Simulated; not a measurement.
# Cl2O4H4Nd2, r2SCAN: a self-consistent calculation at fixed positions

Program: an electronic-structure code (development build), plane waves with its own PAW datasets. The cell is strained, with displaced atoms. It was generated, and needn't be a real material.

## Input

Lengths are in Å, energies in eV and positions fractional. Keys for the starting density, mixing and convergence are left out.

```yaml
crystal:
  lattice:
    - [6.059078, 0.004899, -0.025286]
    - [0.003056, 3.765642, -0.01553]
    - [-2.643893, -0.02724, 6.104895]
  atoms:
    - { symbol: Cl, position: [0.247252, 0.756619, 0.440357] }
    - { symbol: Cl, position: [0.753229, 0.258684, 0.56249] }
    - { symbol: O, position: [0.576235, 0.751198, 0.164493] }
    - { symbol: O, position: [0.432526, 0.251449, 0.841792] }
    - { symbol: H, position: [0.694181, 0.752516, 0.2873] }
    - { symbol: H, position: [0.298653, 0.246735, 0.702442] }
    - { symbol: Nd, position: [0.310479, 0.25494, 0.133744] }
    - { symbol: Nd, position: [0.694705, 0.753406, 0.865084] }
    - { symbol: O, position: [0.103753, 0.746242, 0.912154] }
    - { symbol: O, position: [0.897593, 0.245962, 0.086011] }
    - { symbol: H, position: [0.122184, 0.747065, 0.768131] }
    - { symbol: H, position: [0.868192, 0.25182, 0.228103] }
kpoints:
  mp_grid: { grid: [3, 5, 3], shift: [0.0, 0.5, 0.0] }
magnetization:
  spin_polarized: false
scf:
  occupations: { method: methfessel_paxton, width: 0.1205 }
  lower_state_search: standard
hamiltonian:
  pseudopotentials: { kind: paw }
  xc: r2scan
basis:
  ecutwfc: 500
```

## Result

- Free energy: -19204.8072 eV per cell, -1600.4006 eV per atom (its zero depends on the PAW datasets)
- Energy extrapolated to zero smearing: -19204.7958 eV per cell
- Valence electrons: 70
- k-points at the start of the run: 23
- Spin: not polarised

Electrons near each atom are the smooth valence density's integral over a sphere (radii in Å: Cl 1.28, O 0.95, H 0.66, Nd 1.40). The spheres may overlap, only waves up to 11 Å⁻¹ are summed, and the values aren't ionic charges.

| Atom | Electrons |
|---|---|
| Cl 1 | 6.29 |
| Cl 2 | 6.30 |
| O 3 | 6.05 |
| O 4 | 5.94 |
| H 5 | 1.46 |
| H 6 | 1.09 |
| Nd 7 | 11.51 |
| Nd 8 | 11.52 |
| O 9 | 5.89 |
| O 10 | 5.87 |
| H 11 | 0.95 |
| H 12 | 0.90 |

Long-wave Fourier components of the smooth valence density, as the integral over the cell of the density times exp(-iG·r), in electrons:

| h k l | d, Å | Re | Im |
|---|---|---|---|
| 0 0 1 | 6.094 | 19.3 | 0.07 |
| 1 0 0 | 5.550 | -8.01 | 0.39 |
| 1 0 -1 | 5.295 | 6.20 | -0.14 |
| 0 1 0 | 3.765 | -0.14 | 0.03 |
| 1 0 1 | 3.469 | -6.91 | 0.40 |
| 1 0 -2 | 3.284 | 6.92 | -0.47 |
| 0 1 -1 | 3.215 | 4.53 | -0.16 |
| 0 1 1 | 3.192 | -4.49 | -0.28 |
| 1 -1 0 | 3.119 | 4.11 | -0.12 |
| 1 1 0 | 3.113 | -4.06 | 0.41 |
| 1 1 -1 | 3.077 | -3.88 | 0.86 |
| 1 -1 -1 | 3.061 | 3.72 | 0.77 |
| 0 0 2 | 3.047 | 1.95 | 0.01 |
| 2 0 -1 | 3.024 | 0.10 | 0.20 |

This state isn't known to be the ground state. Spin polarisation was switched off, and a magnetic state may lie much lower.
